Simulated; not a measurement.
# RbO8AuI2, PBE: a self-consistent calculation at fixed positions

Program: an electronic-structure code (development build), plane waves with its own PAW datasets. The cell is a crystal's, with a point defect. It was generated, and needn't be a real material.

## Input

Lengths are in Å, energies in eV and positions fractional. Keys for the starting density, mixing and convergence are left out.

```yaml
crystal:
  lattice:
    - [0.024503, 5.354134, 0.010472]
    - [5.580403, -2.651782, -0.000319]
    - [3.408528, 0.002176, -6.914235]
  atoms:
    - { symbol: Rb, position: [0.48329, 0.004225, 0.496508] }
    - { symbol: O, position: [0.679016, 0.350115, 0.07251] }
    - { symbol: O, position: [0.337169, 0.642519, 0.920709] }
    - { symbol: Au, position: [0.994076, 0.987661, 0.992599] }
    - { symbol: O, position: [0.373324, 0.221473, 0.797174] }
    - { symbol: I, position: [0.139648, 0.760069, 0.208719] }
    - { symbol: O, position: [0.631764, 0.762876, 0.212672] }
    - { symbol: O, position: [0.857111, 0.233238, 0.803471] }
    - { symbol: I, position: [0.695341, 0.373971, 0.852934] }
    - { symbol: O, position: [0.296795, 0.6064, 0.140198] }
    - { symbol: O, position: [0.848419, 0.705915, 0.671667] }
    - { symbol: O, position: [0.155944, 0.301694, 0.326493] }
kpoints:
  mp_grid: { grid: [4, 4, 3], shift: [0.5, 0.0, 0.5] }
magnetization:
  spin_polarized: false
scf:
  occupations: { method: fermi_dirac }
  lower_state_search: "off"
hamiltonian:
  pseudopotentials: { kind: paw }
  xc: pbe
basis:
  ecutwfc: 420
```

## Result

- Free energy: -35952.4132 eV per cell, -2996.0344 eV per atom (its zero depends on the PAW datasets)
- Energy extrapolated to zero smearing: -35952.3720 eV per cell
- Valence electrons: 110
- k-points at the start of the run: 24
- Spin: not polarised

Electrons near each atom are the smooth valence density's integral over a sphere (radii in Å: Rb 1.40, O 0.95, Au 1.40, I 1.40). The spheres may overlap, only waves up to 11 Å⁻¹ are summed, and the values aren't ionic charges.

| Atom | Electrons |
|---|---|
| Rb 1 | 7.45 |
| O 2 | 5.88 |
| O 3 | 5.39 |
| Au 4 | 18.47 |
| O 5 | 5.86 |
| I 6 | 16.24 |
| O 7 | 5.44 |
| O 8 | 6.07 |
| I 9 | 18.11 |
| O 10 | 5.73 |
| O 11 | 5.72 |
| O 12 | 5.36 |

Long-wave Fourier components of the smooth valence density, as its integral over the cell times exp(-iG·r), in electrons:

| h k l | d, Å | Re | Im |
|---|---|---|---|
| 0 0 1 | 6.917 | 35.5 | -1.00 |
| 0 1 1 | 5.332 | 23.0 | -4.84 |
| 0 1 0 | 5.018 | 1.64 | 3.01 |
| 1 0 0 | 4.743 | 8.55 | 1.60 |
| 1 -1 0 | 4.705 | -2.80 | -13.9 |
| 1 0 1 | 4.350 | -11.2 | -2.38 |
| 1 -1 -1 | 4.337 | -3.92 | -7.94 |
| 0 1 2 | 3.715 | 43.2 | -7.31 |
| 1 0 -1 | 3.584 | 29.7 | 9.31 |
| 1 -1 1 | 3.558 | 16.6 | -1.77 |
| 0 0 2 | 3.459 | -7.68 | 5.46 |
| 0 1 -1 | 3.409 | -22.6 | 1.69 |
| 1 -1 -2 | 3.117 | 9.98 | 4.01 |
| 1 0 2 | 3.115 | -2.54 | -1.30 |

This state isn't known to be the ground state.
